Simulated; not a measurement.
# O6B4, PBE0: a self-consistent calculation at fixed positions

Program: an electronic-structure code (development build), plane waves with its own PAW datasets. The cell is a crystal's, with a point defect. It was generated, and needn't be a real material.

## Input

Lengths are in Å, energies in eV and positions fractional. Keys for the starting density, mixing and convergence are left out.

```yaml
crystal:
  lattice:
    - [2.330985, 3.919244, 0.015632]
    - [2.310592, -3.907188, -0.002392]
    - [-0.011851, -0.009537, -4.149228]
  atoms:
    - { symbol: O, position: [0.246058, 0.225157, 0.513375] }
    - { symbol: O, position: [0.739677, 0.747926, 0.015477] }
    - { symbol: O, position: [0.648854, 0.078278, 0.4279] }
    - { symbol: O, position: [0.322692, 0.900275, 0.940474] }
    - { symbol: B, position: [0.913974, 0.324006, 0.918623] }
    - { symbol: O, position: [0.08453, 0.674902, 0.446787] }
    - { symbol: B, position: [0.30072, 0.994285, 0.560637] }
    - { symbol: O, position: [0.66644, 0.01042, 0.071267] }
    - { symbol: B, position: [0.996888, 0.65673, 0.051414] }
    - { symbol: B, position: [0.00434, 0.319706, 0.590413] }
kpoints:
  mp_grid: { grid: [3, 3, 3], shift: [0, 0, 0] }
magnetization:
  spin_polarized: false
scf:
  occupations: { method: fermi_dirac }
hamiltonian:
  pseudopotentials: { kind: paw }
  xc: pbe0
basis:
  ecutwfc: 420
```

## Result

The hybrid ran on the mesh above. Its free energy and density were then corrected to a 5×5×4 mesh, by adding the change that a PBE run showed between the two meshes.

- Free energy: -4013.8648 eV per cell, -401.3865 eV per atom (its zero depends on the PAW datasets)
- Valence electrons: 48
- k-points at the start of the run: 14
- Spin: not polarised

Electrons near each atom are the smooth valence density's integral over a sphere (radii in Å: O 0.95, B 1.15). The spheres may overlap, only waves up to 11 Å⁻¹ are summed, and the values aren't ionic charges.

| Atom | Electrons |
|---|---|
| O 1 | 6.24 |
| O 2 | 5.93 |
| O 3 | 5.87 |
| O 4 | 6.02 |
| B 5 | 4.21 |
| O 6 | 6.04 |
| B 7 | 5.95 |
| O 8 | 6.00 |
| B 9 | 4.72 |
| B 10 | 4.61 |

Long-wave Fourier components of the smooth valence density, as its integral over the cell times exp(-iG·r), in electrons:

| h k l | d, Å | Re | Im |
|---|---|---|---|
| 0 0 1 | 4.149 | -0.18 | -2.00 |
| 1 0 0 | 4.001 | 1.35 | 0.26 |
| 0 1 0 | 3.983 | 10.5 | 2.98 |
| 1 -1 0 | 3.913 | -9.56 | 0.06 |
| 1 0 -1 | 2.891 | -8.17 | 7.69 |
| 0 1 -1 | 2.877 | 0.95 | 10.8 |
| 1 0 1 | 2.870 | 0.85 | 9.61 |
| 0 1 1 | 2.870 | 4.22 | 8.18 |
| 1 -1 -1 | 2.853 | -0.92 | 0.56 |
| 1 -1 1 | 2.840 | 1.56 | 3.73 |
| 1 1 0 | 2.321 | -9.34 | 3.68 |
| 2 -1 0 | 2.279 | -7.68 | -2.65 |
| 1 -2 0 | 2.269 | -9.09 | 4.98 |
| 0 0 2 | 2.075 | 16.4 | 2.58 |

This state isn't known to be the ground state.
